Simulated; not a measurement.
# FeF6Cs2Na, PBEsol: a self-consistent calculation at fixed positions

Program: an electronic-structure code (development build), plane waves with its own PAW datasets. The cell is a known structure type with other elements put in, then strained and with its atoms displaced. It was generated, and needn't be a real material.

## Input

Lengths are in Å, energies in eV and positions fractional. Keys for the starting density, mixing and convergence are left out.

```yaml
crystal:
  lattice:
    - [-0.010445, 4.241385, 4.273296]
    - [4.25068, 0.003109, 4.259742]
    - [4.265084, 4.242234, -0.011295]
  atoms:
    - { symbol: Fe, position: [0.997408, 0.994263, 0.00414] }
    - { symbol: F, position: [0.800759, 0.18909, 0.218202] }
    - { symbol: F, position: [0.208775, 0.786191, 0.211805] }
    - { symbol: F, position: [0.208776, 0.783236, 0.76172] }
    - { symbol: F, position: [0.753378, 0.216439, 0.799151] }
    - { symbol: F, position: [0.241748, 0.201226, 0.755346] }
    - { symbol: F, position: [0.745062, 0.760833, 0.254021] }
    - { symbol: Cs, position: [0.260124, 0.24059, 0.240865] }
    - { symbol: Cs, position: [0.755671, 0.773251, 0.7079] }
    - { symbol: Na, position: [0.502763, 0.49453, 0.487107] }
kpoints:
  mp_grid: { grid: [4, 4, 4], shift: [0.0, 0.0, 0.0] }
magnetization:
  spin_polarized: false
scf:
  occupations: { method: fermi_dirac }
  lower_state_search: "off"
hamiltonian:
  pseudopotentials: { kind: paw }
  xc: pbesol
basis:
  ecutwfc: 420
```

## Result

- Free energy: -21906.5823 eV per cell, -2190.6582 eV per atom (its zero depends on the PAW datasets)
- Energy extrapolated to zero smearing: -21906.4505 eV per cell
- Valence electrons: 85
- k-points at the start of the run: 36
- Spin: not polarised

Electrons near each atom are the smooth valence density's integral over a sphere (radii in Å: Fe 1.40, F 0.96, Cs 1.40, Na 1.40). The spheres may overlap, only waves up to 11 Å⁻¹ are summed, and the values aren't ionic charges.

| Atom | Electrons |
|---|---|
| Fe 1 | 17.04 |
| F 2 | 6.76 |
| F 3 | 6.74 |
| F 4 | 6.69 |
| F 5 | 6.70 |
| F 6 | 6.68 |
| F 7 | 6.67 |
| Cs 8 | 6.73 |
| Cs 9 | 6.74 |
| Na 10 | 8.33 |

Long-wave Fourier components of the smooth valence density, as the integral over the cell of the density times exp(-iG·r), in electrons:

| h k l | d, Å | Re | Im |
|---|---|---|---|
| 0 0 1 | 4.927 | 10.1 | -1.12 |
| 1 0 0 | 4.926 | 11.4 | 0.49 |
| 1 1 1 | 4.910 | 12.9 | 0.46 |
| 0 1 0 | 4.905 | 16.1 | 0.82 |
| 1 1 0 | 4.272 | 23.2 | 1.85 |
| 0 1 1 | 4.263 | 24.0 | -1.33 |
| 1 0 1 | 4.240 | 24.0 | -1.17 |
| 1 0 -1 | 3.026 | 13.6 | 0.37 |
| 2 1 1 | 3.010 | 13.9 | -1.78 |
| 1 2 1 | 3.009 | 15.1 | -2.13 |
| 0 1 -1 | 3.009 | 14.1 | -2.42 |
| 1 1 2 | 3.008 | 14.2 | 1.29 |
| 1 -1 0 | 3.005 | 15.3 | -1.67 |
| 2 1 0 | 2.578 | 5.10 | 0.55 |

This state isn't known to be the ground state. Spin polarisation was switched off, and a magnetic state may lie much lower.
